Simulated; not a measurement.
# Pr2, a composed functional: a self-consistent calculation at fixed positions

Program: an electronic-structure code (development build), plane waves with its own PAW datasets. The cell is a known structure type with other elements put in, at an estimated volume. It was generated, and needn't be a real material.

## Input

Lengths are in Å, energies in eV and positions fractional. Keys for the starting density, mixing and convergence are left out.

```yaml
crystal:
  lattice:
    - [1.79403, 3.107348, 0.0]
    - [-1.79403, 3.107348, 0.0]
    - [0.0, 0.0, 5.858859]
  atoms:
    - { symbol: Pr, position: [0.33333, 0.33334, 0.25] }
    - { symbol: Pr, position: [0.66666, 0.66667, 0.75] }
kpoints:
  mp_grid: { grid: [6, 6, 3], shift: [0.0, 0.0, 0.5] }
magnetization:
  spin_polarized: false
scf:
  occupations: { method: cold, width: 0.1618 }
  lower_state_search: "off"
hamiltonian:
  pseudopotentials: { kind: paw }
  xc:
    exchange: { pbe: { weight: 1.0, kappa: 0.598, mu: 0.22 } }
    correlation: { pbe: { weight: 1.0, beta: 0.0832 } }
basis:
  ecutwfc: 420
```

## Result

- Free energy: -13841.6684 eV per cell, -6920.8342 eV per atom (its zero depends on the PAW datasets)
- Energy extrapolated to zero smearing: -13841.6401 eV per cell
- Valence electrons: 26
- k-points at the start of the run: 14
- Spin: not polarised

Electrons near each atom are the smooth valence density's integral over a sphere (radii in Å: Pr 1.40). The spheres may overlap, only waves up to 11 Å⁻¹ are summed, and the values aren't ionic charges.

| Atom | Electrons |
|---|---|
| Pr 1 | 10.48 |
| Pr 2 | 10.48 |

Long-wave Fourier components of the smooth valence density, as its integral over the cell times exp(-iG·r), in electrons:

| h k l | d, Å | Re | Im |
|---|---|---|---|
| 0 1 0 | 3.107 | -5.83 | 0.00 |
| 1 0 0 | 3.107 | -5.83 | 0.00 |
| 1 1 0 | 3.107 | -5.83 | 0.00 |
| 0 0 2 | 2.929 | -10.7 | 0.00 |
| 0 1 1 | 2.745 | -8.36 | 0.00 |
| 0 1 -1 | 2.745 | 8.36 | 0.00 |
| 1 0 1 | 2.745 | -8.36 | 0.00 |
| 1 0 -1 | 2.745 | 8.36 | 0.00 |
| 1 1 1 | 2.745 | 8.36 | 0.00 |
| 1 1 -1 | 2.745 | -8.36 | 0.00 |
| 0 1 2 | 2.131 | 2.95 | 0.00 |
| 0 1 -2 | 2.131 | 2.95 | 0.00 |
| 1 0 2 | 2.131 | 2.95 | 0.00 |
| 1 0 -2 | 2.131 | 2.95 | 0.00 |

This state isn't known to be the ground state.
